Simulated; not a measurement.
# SiCr2O4, PBE with spin-orbit coupling: a self-consistent calculation at fixed positions

Program: an electronic-structure code (development build), plane waves with its own PAW datasets. The cell is a known structure type with other elements put in, at an estimated volume. It was generated, and needn't be a real material.

## Input

Lengths are in Å, energies in eV and positions fractional. Keys for the starting density, mixing and convergence are left out.

```yaml
crystal:
  lattice:
    - [0.0, 3.43728266, 0.0]
    - [3.43728266, 0.0, 0.0]
    - [1.71864133, 1.71864133, -5.11675363]
  atoms:
    - { symbol: Si, position: [0.0, 0.0, 0.0] }
    - { symbol: Cr, position: [0.374, 0.374, 0.252], spin: 3, spin_axis: [0.0, 1.0, 0.0] }
    - { symbol: Cr, position: [0.626, 0.626, 0.748], spin: 3, spin_axis: [0.0, 1.0, 0.0] }
    - { symbol: O, position: [0.5, 0.0, 0.0] }
    - { symbol: O, position: [0.0, 0.5, 0.0] }
    - { symbol: O, position: [0.1647, 0.1647, 0.6706] }
    - { symbol: O, position: [0.8353, 0.8353, 0.3294] }
kpoints:
  mp_grid: { grid: [6, 6, 4], shift: [0.0, 0.0, 0.0] }
magnetization:
  noncollinear: true
  spin_orbit: true
scf:
  occupations: { method: fermi_dirac }
hamiltonian:
  pseudopotentials: { kind: paw_fr }
  xc: pbe
basis:
  ecutwfc: 420
```

## Result

- Free energy: -9659.3422 eV per cell, -1379.9060 eV per atom (its zero depends on the PAW datasets)
- Energy extrapolated to zero smearing: -9659.2557 eV per cell
- Valence electrons: 56
- k-points at the start of the run: 76
- Spin: spinor wavefunctions
- Total spin moment of the cell: about (0.0, 8.0, 0.0) μB

Electrons near each atom are the smooth valence density's integral over a sphere (radii in Å: Si 1.40, Cr 1.40, O 0.95). The spheres may overlap, only waves up to 11 Å⁻¹ are summed, and the values aren't ionic charges. The spin moments are the program's own, under a smooth weight round each atom that overlaps its neighbours', so an atom can show some of a neighbour's spin and they needn't add up to the total.

| Atom | Electrons | Spin moment (x, y, z), μB |
|---|---|---|
| Si 1 | 8.08 | 0.00, 0.11, 0.00 |
| Cr 2 | 13.44 | 0.00, 3.38, 0.00 |
| Cr 3 | 13.44 | 0.00, 3.38, 0.00 |
| O 4 | 6.06 | 0.00, 0.44, 0.00 |
| O 5 | 6.06 | 0.00, 0.44, 0.00 |
| O 6 | 5.83 | 0.00, 0.28, 0.00 |
| O 7 | 5.83 | 0.00, 0.28, 0.00 |

Long-wave Fourier components of the smooth valence density, as its integral over the cell times exp(-iG·r), in electrons:

| h k l | d, Å | Re | Im |
|---|---|---|---|
| 0 0 1 | 5.117 | 7.68 | 0.00 |
| 0 1 0 | 3.258 | -7.84 | 0.00 |
| 0 1 1 | 3.258 | -7.84 | 0.00 |
| 1 0 0 | 3.258 | -7.84 | 0.00 |
| 1 0 1 | 3.258 | -7.84 | 0.00 |
| 0 0 2 | 2.558 | -12.7 | 0.00 |
| 1 1 1 | 2.430 | 16.6 | 0.00 |
| 1 -1 0 | 2.430 | 16.6 | 0.00 |
| 0 1 2 | 2.421 | 4.36 | 0.00 |
| 0 1 -1 | 2.421 | 4.36 | 0.00 |
| 1 0 2 | 2.421 | 4.36 | 0.00 |
| 1 0 -1 | 2.421 | 4.36 | 0.00 |
| 1 1 0 | 2.195 | -10.1 | 0.00 |
| 1 1 2 | 2.195 | -10.1 | 0.00 |

A later search on this cell and these settings reached a state 3.2 meV per atom lower, so the state above isn't the ground state.
